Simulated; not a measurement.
# GaNiF6, PBE +U: a self-consistent calculation at fixed positions

Program: an electronic-structure code (development build), plane waves with its own PAW datasets. The cell is a known structure type with other elements put in, then strained and with its atoms displaced. It was generated, and needn't be a real material.

## Input

Lengths are in Å, energies in eV and positions fractional. Keys for the starting density, mixing and convergence are left out.

```yaml
crystal:
  lattice:
    - [2.438879, 4.251952, 0.004153]
    - [-2.460479, 4.264423, -0.021974]
    - [0.030602, -2.848004, 4.368094]
  atoms:
    - { symbol: Ga, position: [0.454427, 0.534007, 0.491732] }
    - { symbol: Ni, position: [0.952571, 0.036789, 0.002655] }
    - { symbol: F, position: [0.240611, 0.598592, 0.738029] }
    - { symbol: F, position: [0.913551, 0.200968, 0.77701] }
    - { symbol: F, position: [0.608361, 0.911504, 0.76893] }
    - { symbol: F, position: [0.7559, 0.408907, 0.237348] }
    - { symbol: F, position: [0.127015, 0.749756, 0.216664] }
    - { symbol: F, position: [0.385465, 0.085841, 0.192555] }
kpoints:
  mp_grid: { grid: [5, 5, 4], shift: [0.0, 0.5, 0.5] }
magnetization:
  spin_polarized: true
scf:
  occupations: { method: fermi_dirac }
hamiltonian:
  pseudopotentials: { kind: paw }
  xc: pbe
  hubbard: { projectors: atomic, sites: [{ species: Ni, l: d, u_eff: 4.25 }] }
basis:
  ecutwfc: 420
```

## Result

- Free energy: -14469.0996 eV per cell, -1808.6375 eV per atom (its zero depends on the PAW datasets)
- Energy extrapolated to zero smearing: -14469.0975 eV per cell
- Valence electrons: 73
- k-points at the start of the run: 50
- Spin: collinear
- Total spin moment of the cell: about 1.0 μB

Electrons near each atom are the smooth valence density's integral over a sphere (radii in Å: Ga 1.40, Ni 1.38, F 0.96). The spheres may overlap, only waves up to 11 Å⁻¹ are summed, and the values aren't ionic charges. The spin moments are the program's own, from other spheres that don't overlap.

| Atom | Electrons | Spin moment, μB |
|---|---|---|
| Ga 1 | 12.53 | 0.00 |
| Ni 2 | 19.77 | 0.78 |
| F 3 | 6.71 | 0.03 |
| F 4 | 6.79 | -0.03 |
| F 5 | 6.76 | 0.03 |
| F 6 | 6.76 | 0.07 |
| F 7 | 6.77 | -0.01 |
| F 8 | 6.67 | 0.03 |

Eigenvalues of the Hubbard occupation matrices (spin up; spin down):

- Ni 2 3d: 0.55 0.99 1.00 1.00 1.00; 0.32 0.46 1.00 1.00 1.00

Long-wave Fourier components of the smooth valence density, as its integral over the cell times exp(-iG·r), in electrons:

| h k l | d, Å | Re | Im |
|---|---|---|---|
| 0 0 1 | 4.362 | 10.2 | -0.41 |
| 1 1 -1 | 4.054 | 7.71 | 0.09 |
| 1 0 0 | 4.040 | 5.20 | 0.06 |
| 0 1 0 | 4.034 | 6.78 | -0.63 |
| 0 1 -1 | 3.586 | 27.1 | -8.67 |
| 1 1 0 | 3.562 | 26.8 | 1.53 |
| 1 0 -1 | 3.545 | 25.0 | 5.59 |
| 1 1 -2 | 2.599 | 15.3 | -0.04 |
| 1 0 1 | 2.599 | 17.0 | 6.43 |
| 0 1 1 | 2.580 | 21.2 | -3.34 |
| 1 2 -1 | 2.462 | 1.40 | -3.85 |
| 2 1 -1 | 2.451 | 9.75 | 7.55 |
| 1 -1 0 | 2.450 | 4.05 | 11.0 |
| 0 1 -2 | 2.241 | 2.19 | -0.69 |

This state isn't known to be the ground state.
